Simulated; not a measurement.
# Ni4Sb4Se4, PBE: a self-consistent calculation at fixed positions

Program: an electronic-structure code (development build), plane waves with its own PAW datasets. The cell matches entry 9012261 of the Crystallography Open Database, at 0.974 times its volume per atom.

## Input

Lengths are in Å, energies in eV and positions fractional. Keys for the starting density, mixing and convergence are left out.

```yaml
crystal:
  lattice:
    - [6.034372, 0.0, 0.0]
    - [0.0, 6.034372, 0.0]
    - [0.0, 0.0, 6.034372]
  atoms:
    - { symbol: Ni, position: [0.9871, 0.9871, 0.9871] }
    - { symbol: Ni, position: [0.5129, 0.0129, 0.4871] }
    - { symbol: Ni, position: [0.4871, 0.5129, 0.0129] }
    - { symbol: Ni, position: [0.0129, 0.4871, 0.5129] }
    - { symbol: Sb, position: [0.6278, 0.6278, 0.6278] }
    - { symbol: Sb, position: [0.8722, 0.3722, 0.1278] }
    - { symbol: Sb, position: [0.1278, 0.8722, 0.3722] }
    - { symbol: Sb, position: [0.3722, 0.1278, 0.8722] }
    - { symbol: Se, position: [0.3784, 0.3784, 0.3784] }
    - { symbol: Se, position: [0.1216, 0.6216, 0.8784] }
    - { symbol: Se, position: [0.8784, 0.1216, 0.6216] }
    - { symbol: Se, position: [0.6216, 0.8784, 0.1216] }
kpoints:
  mp_grid: { grid: [3, 3, 3], shift: [0.5, 0.5, 0.5] }
magnetization:
  spin_polarized: false
scf:
  occupations: { method: fermi_dirac }
  lower_state_search: "off"
hamiltonian:
  pseudopotentials: { kind: paw }
  xc: pbe
basis:
  ecutwfc: 420
```

## Result

- Free energy: -71176.5178 eV per cell, -5931.3765 eV per atom (its zero depends on the PAW datasets)
- Energy extrapolated to zero smearing: -71176.3963 eV per cell
- Valence electrons: 196
- k-points at the start of the run: 4
- Spin: not polarised

Electrons near each atom are the smooth valence density's integral over a sphere (radii in Å: Ni 1.38, Sb 1.40, Se 1.40). The spheres may overlap, only waves up to 11 Å⁻¹ are summed, and the values aren't ionic charges.

| Atom | Electrons |
|---|---|
| Ni 1 | 17.90 |
| Ni 2 | 17.90 |
| Ni 3 | 17.90 |
| Ni 4 | 17.90 |
| Sb 5 | 13.18 |
| Sb 6 | 13.18 |
| Sb 7 | 13.18 |
| Sb 8 | 13.18 |
| Se 9 | 15.18 |
| Se 10 | 15.18 |
| Se 11 | 15.18 |
| Se 12 | 15.18 |

Long-wave Fourier components of the smooth valence density, as its integral over the cell times exp(-iG·r), in electrons:

| h k l | d, Å | Re | Im |
|---|---|---|---|
| 0 1 1 | 4.267 | 0.00 | 8.54 |
| 0 1 -1 | 4.267 | 0.00 | 8.54 |
| 1 0 1 | 4.267 | 0.00 | 8.54 |
| 1 0 -1 | 4.267 | 0.00 | -8.54 |
| 1 1 0 | 4.267 | 0.00 | 8.54 |
| 1 -1 0 | 4.267 | 0.00 | 8.54 |
| 1 1 1 | 3.484 | 26.6 | 0.93 |
| 1 1 -1 | 3.484 | 26.6 | -0.93 |
| 1 -1 1 | 3.484 | 26.6 | -0.93 |
| 1 -1 -1 | 3.484 | 26.6 | 0.93 |
| 0 0 2 | 3.017 | 54.6 | 0.00 |
| 0 2 0 | 3.017 | 54.6 | 0.00 |
| 2 0 0 | 3.017 | 54.6 | 0.00 |
| 0 1 2 | 2.699 | 0.00 | 1.36 |

This state isn't known to be the ground state.
